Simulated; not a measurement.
# Bi4Nd2, HSE06: a self-consistent calculation at fixed positions

Program: an electronic-structure code (development build), plane waves with its own PAW datasets. The cell is a known structure type with other elements put in, at an estimated volume. It was generated, and needn't be a real material.

## Input

Lengths are in Å, energies in eV and positions fractional. Keys for the starting density, mixing and convergence are left out.

```yaml
crystal:
  lattice:
    - [4.50469862, 0.0, 0.0]
    - [0.0, 4.50469862, 0.0]
    - [0.0, 0.0, 9.32428436]
  atoms:
    - { symbol: Bi, position: [0.0, 0.0, 0.0], spin: 0.0 }
    - { symbol: Bi, position: [0.5, 0.5, 0.0], spin: 0.0 }
    - { symbol: Bi, position: [0.5, 0.0, 0.63], spin: 0.0 }
    - { symbol: Bi, position: [0.0, 0.5, 0.37], spin: 0.0 }
    - { symbol: Nd, position: [0.5, 0.0, 0.28], spin: 3.0 }
    - { symbol: Nd, position: [0.0, 0.5, 0.72], spin: -3.0 }
kpoints:
  mp_grid: { grid: [4, 4, 2], shift: [0, 0, 0] }
magnetization:
  spin_polarized: true
scf:
  occupations: { method: methfessel_paxton, width: 0.0771 }
hamiltonian:
  pseudopotentials: { kind: paw }
  xc: hse06
basis:
  ecutwfc: 420
```

## Result

- Free energy: -64272.9042 eV per cell, -10712.1507 eV per atom (its zero depends on the PAW datasets)
- Energy extrapolated to zero smearing: -64272.9046 eV per cell
- Valence electrons: 88
- k-points at the start of the run: 12
- Spin: collinear
- Total spin moment of the cell: about 0.0 μB

Electrons near each atom are the smooth valence density's integral over a sphere (radii in Å: Bi 1.40, Nd 1.40). The spheres may overlap, only waves up to 11 Å⁻¹ are summed, and the values aren't ionic charges. The spin moments are the program's own, from other spheres that don't overlap.

| Atom | Electrons | Spin moment, μB |
|---|---|---|
| Bi 1 | 12.88 | 0.00 |
| Bi 2 | 12.88 | 0.00 |
| Bi 3 | 12.92 | 0.20 |
| Bi 4 | 12.92 | -0.20 |
| Nd 5 | 11.41 | 3.13 |
| Nd 6 | 11.41 | -3.13 |

Long-wave Fourier components of the smooth valence density, as the integral over the cell of the density times exp(-iG·r), in electrons:

| h k l | d, Å | Re | Im |
|---|---|---|---|
| 0 0 1 | 9.324 | 3.95 | 0.00 |
| 0 0 2 | 4.662 | 2.83 | 0.00 |
| 0 1 1 | 4.056 | 0.00 | -2.15 |
| 0 1 -1 | 4.056 | 0.00 | 2.15 |
| 1 0 1 | 4.056 | 0.00 | 2.15 |
| 1 0 -1 | 4.056 | 0.00 | -2.15 |
| 0 1 2 | 3.240 | 0.00 | -11.9 |
| 0 1 -2 | 3.240 | 0.00 | 11.9 |
| 1 0 2 | 3.240 | 0.00 | 11.9 |
| 1 0 -2 | 3.240 | 0.00 | -11.9 |
| 1 1 0 | 3.185 | -13.7 | 0.00 |
| 1 -1 0 | 3.185 | -13.7 | 0.00 |
| 0 0 3 | 3.108 | 36.2 | 0.00 |
| 1 1 1 | 3.014 | 29.1 | 0.00 |

This state isn't known to be the ground state. A hybrid can settle in a wrong state on a partly filled d or f shell, so these values are doubtful.
